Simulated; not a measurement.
# EuCl2, PBE +U with spin-orbit coupling: a self-consistent calculation at fixed positions

Program: an electronic-structure code (development build), plane waves with its own PAW datasets. The cell is a known structure type with other elements put in, at an estimated volume. It was generated, and needn't be a real material.

## Input

Lengths are in Å, energies in eV and positions fractional. Keys for the starting density, mixing and convergence are left out.

```yaml
crystal:
  lattice:
    - [0.0, 3.52385804, 3.52385804]
    - [3.52385804, 0.0, 3.52385804]
    - [3.52385804, 3.52385804, 0.0]
  atoms:
    - { symbol: Eu, position: [0.0, 0.0, 0.0] }
    - { symbol: Cl, position: [0.25, 0.25, 0.25] }
    - { symbol: Cl, position: [0.75, 0.75, 0.75] }
kpoints:
  mp_grid: { grid: [5, 5, 5], shift: [0.0, 0.0, 0.0] }
magnetization:
  noncollinear: true
  spin_orbit: true
scf:
  occupations: { method: fermi_dirac, width: 0.0107 }
hamiltonian:
  pseudopotentials: { kind: paw_fr }
  xc: pbe
  hubbard:
    projectors: all-electron-ortho-atomic
    sites: [{ species: Eu, l: f, u_eff: 3.42 }]
basis:
  ecutwfc: 420
```

## Result

- Free energy: -10934.5180 eV per cell, -3644.8393 eV per atom (its zero depends on the PAW datasets)
- Energy extrapolated to zero smearing: -10934.5117 eV per cell
- Valence electrons: 31
- k-points at the start of the run: 63 (the crystal's symmetry wasn't imposed)
- Spin: spinor wavefunctions, with every site's spin moment under 0.01 μB

Electrons near each atom are the smooth valence density's integral over a sphere (radii in Å: Eu 1.40, Cl 1.28). The spheres may overlap, only waves up to 11 Å⁻¹ are summed, and the values aren't ionic charges.

| Atom | Electrons |
|---|---|
| Eu 1 | 14.70 |
| Cl 2 | 6.24 |
| Cl 3 | 6.24 |

Eigenvalues of the Hubbard occupation matrices (spin and orbital together):

- Eu 1 4f: 0.00 0.00 0.00 0.00 0.00 0.00 0.45 0.45 1.00 1.00 1.00 1.00 1.00 1.00

Long-wave Fourier components of the smooth valence density, as the integral over the cell of the density times exp(-iG·r), in electrons:

| h k l | d, Å | Re | Im |
|---|---|---|---|
| 0 0 1 | 4.069 | 12.0 | 0.00 |
| 0 1 0 | 4.069 | 12.0 | 0.00 |
| 1 0 0 | 4.069 | 12.0 | 0.00 |
| 1 1 1 | 4.069 | 12.0 | 0.00 |
| 0 1 1 | 3.524 | 2.38 | 0.00 |
| 1 0 1 | 3.524 | 2.38 | 0.00 |
| 1 1 0 | 3.524 | 2.38 | 0.00 |
| 0 1 -1 | 2.492 | 13.3 | 0.00 |
| 1 0 -1 | 2.492 | 13.3 | 0.00 |
| 1 1 2 | 2.492 | 13.3 | 0.00 |
| 1 2 1 | 2.492 | 13.3 | 0.00 |
| 1 -1 0 | 2.492 | 13.3 | 0.00 |
| 2 1 1 | 2.492 | 13.3 | 0.00 |
| 1 2 2 | 2.125 | 6.65 | 0.00 |

A later search on this cell and these settings reached a lower state, so the state above isn't the ground state.
